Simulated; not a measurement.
# Pd2S2, HSE06: a self-consistent calculation at fixed positions

Program: an electronic-structure code (development build), plane waves with its own PAW datasets. The cell is a known structure type with other elements put in, at an estimated volume. It was generated, and needn't be a real material.

## Input

Lengths are in Å, energies in eV and positions fractional. Keys for the starting density, mixing and convergence are left out.

```yaml
crystal:
  lattice:
    - [1.959253, 3.027982, 0.0]
    - [1.959253, -3.027982, 0.0]
    - [1.253963, 0.0, -6.108843]
  atoms:
    - { symbol: Pd, position: [0.0, 0.0, 0.0], spin: 1.0 }
    - { symbol: Pd, position: [0.0, 0.0, 0.5], spin: 1.0 }
    - { symbol: S, position: [0.32, 0.68, 0.75] }
    - { symbol: S, position: [0.68, 0.32, 0.25] }
kpoints:
  mp_grid: { grid: [3, 3, 2], shift: [0, 0, 0] }
magnetization:
  spin_polarized: true
scf:
  occupations: { method: fermi_dirac, width: 0.0831 }
hamiltonian:
  pseudopotentials: { kind: paw }
  xc: hse06
basis:
  ecutwfc: 420
```

## Result

The hybrid ran on the mesh above. Its free energy and density were then corrected to a 6×6×3 mesh, by adding the change that a PBE run showed between the two meshes.

- Free energy: -15756.4358 eV per cell, -3939.1090 eV per atom (its zero depends on the PAW datasets)
- Valence electrons: 48
- k-points at the start of the run: 8
- Spin: collinear, with every site's spin moment under 0.01 μB

Electrons near each atom are the smooth valence density's integral over a sphere (radii in Å: Pd 1.40, S 1.32). The spheres may overlap, only waves up to 11 Å⁻¹ are summed, and the values aren't ionic charges.

| Atom | Electrons |
|---|---|
| Pd 1 | 17.21 |
| Pd 2 | 17.21 |
| S 3 | 5.27 |
| S 4 | 5.27 |

Long-wave Fourier components of the smooth valence density, as its integral over the cell times exp(-iG·r), in electrons:

| h k l | d, Å | Re | Im |
|---|---|---|---|
| 0 1 0 | 3.242 | 22.2 | 0.00 |
| 1 0 0 | 3.242 | 22.2 | 0.00 |
| 0 1 1 | 3.089 | -4.77 | 0.00 |
| 1 0 1 | 3.089 | 4.77 | 0.00 |
| 0 0 2 | 3.054 | 18.3 | 0.00 |
| 1 -1 0 | 3.028 | 20.1 | 0.00 |
| 1 -1 1 | 2.713 | -3.24 | 0.00 |
| 1 -1 -1 | 2.713 | 3.24 | 0.00 |
| 0 1 -1 | 2.681 | 3.73 | 0.00 |
| 1 0 -1 | 2.681 | -3.73 | 0.00 |
| 0 1 2 | 2.440 | 20.5 | 0.00 |
| 1 0 2 | 2.440 | 20.5 | 0.00 |
| 1 -1 2 | 2.150 | 17.8 | 0.00 |
| 1 -1 -2 | 2.150 | 17.8 | 0.00 |

This state isn't known to be the ground state.
